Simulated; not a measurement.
# LuB2Ru3, PBE: a self-consistent calculation at fixed positions

Program: an electronic-structure code (development build), plane waves with its own PAW datasets. The cell is a known structure type with other elements put in, at an estimated volume. It was generated, and needn't be a real material.

## Input

Lengths are in Å, energies in eV and positions fractional. Keys for the starting density, mixing and convergence are left out.

```yaml
crystal:
  lattice:
    - [5.375039, 0.0, 0.0]
    - [-2.687519, 4.654925, 0.0]
    - [0.0, 0.0, 2.969461]
  atoms:
    - { symbol: Lu, position: [0.0, 0.0, 0.0] }
    - { symbol: B, position: [0.3333, 0.6667, 0.0] }
    - { symbol: B, position: [0.6666, 0.3333, 0.0] }
    - { symbol: Ru, position: [0.5, 0.0, 0.5] }
    - { symbol: Ru, position: [0.5, 0.5, 0.5] }
    - { symbol: Ru, position: [0.0, 0.5, 0.5] }
kpoints:
  mp_grid: { grid: [4, 4, 6], shift: [0.0, 0.0, 0.5] }
magnetization:
  spin_polarized: false
scf:
  occupations: { method: fermi_dirac, width: 0.0442 }
  lower_state_search: "off"
hamiltonian:
  pseudopotentials: { kind: paw }
  xc: pbe
basis:
  ecutwfc: 420
```

## Result

- Free energy: -32682.8529 eV per cell, -5447.1421 eV per atom (its zero depends on the PAW datasets)
- Energy extrapolated to zero smearing: -32682.8398 eV per cell
- Valence electrons: 79
- k-points at the start of the run: 21
- Spin: not polarised

Electrons near each atom are the smooth valence density's integral over a sphere (radii in Å: Lu 1.40, B 1.15, Ru 1.40). The spheres may overlap, only waves up to 11 Å⁻¹ are summed, and the values aren't ionic charges.

| Atom | Electrons |
|---|---|
| Lu 1 | 23.01 |
| B 2 | 3.33 |
| B 3 | 3.33 |
| Ru 4 | 15.69 |
| Ru 5 | 15.69 |
| Ru 6 | 15.69 |

Long-wave Fourier components of the smooth valence density, as its integral over the cell times exp(-iG·r), in electrons:

| h k l | d, Å | Re | Im |
|---|---|---|---|
| 0 1 0 | 4.655 | 5.92 | 0.00 |
| 1 0 0 | 4.655 | 5.92 | 0.00 |
| 1 -1 0 | 4.655 | 5.92 | 0.00 |
| 0 0 1 | 2.970 | -8.85 | 0.00 |
| 1 -2 0 | 2.688 | 9.51 | 0.00 |
| 1 1 0 | 2.688 | 9.51 | 0.00 |
| 2 -1 0 | 2.688 | 9.51 | 0.00 |
| 0 1 1 | 2.503 | 22.2 | 0.00 |
| 0 1 -1 | 2.503 | 22.2 | 0.00 |
| 1 0 1 | 2.503 | 22.2 | 0.00 |
| 1 0 -1 | 2.503 | 22.2 | 0.00 |
| 1 -1 1 | 2.503 | 22.2 | 0.00 |
| 1 -1 -1 | 2.503 | 22.2 | 0.00 |
| 0 2 0 | 2.328 | 35.2 | 0.00 |

This state isn't known to be the ground state.
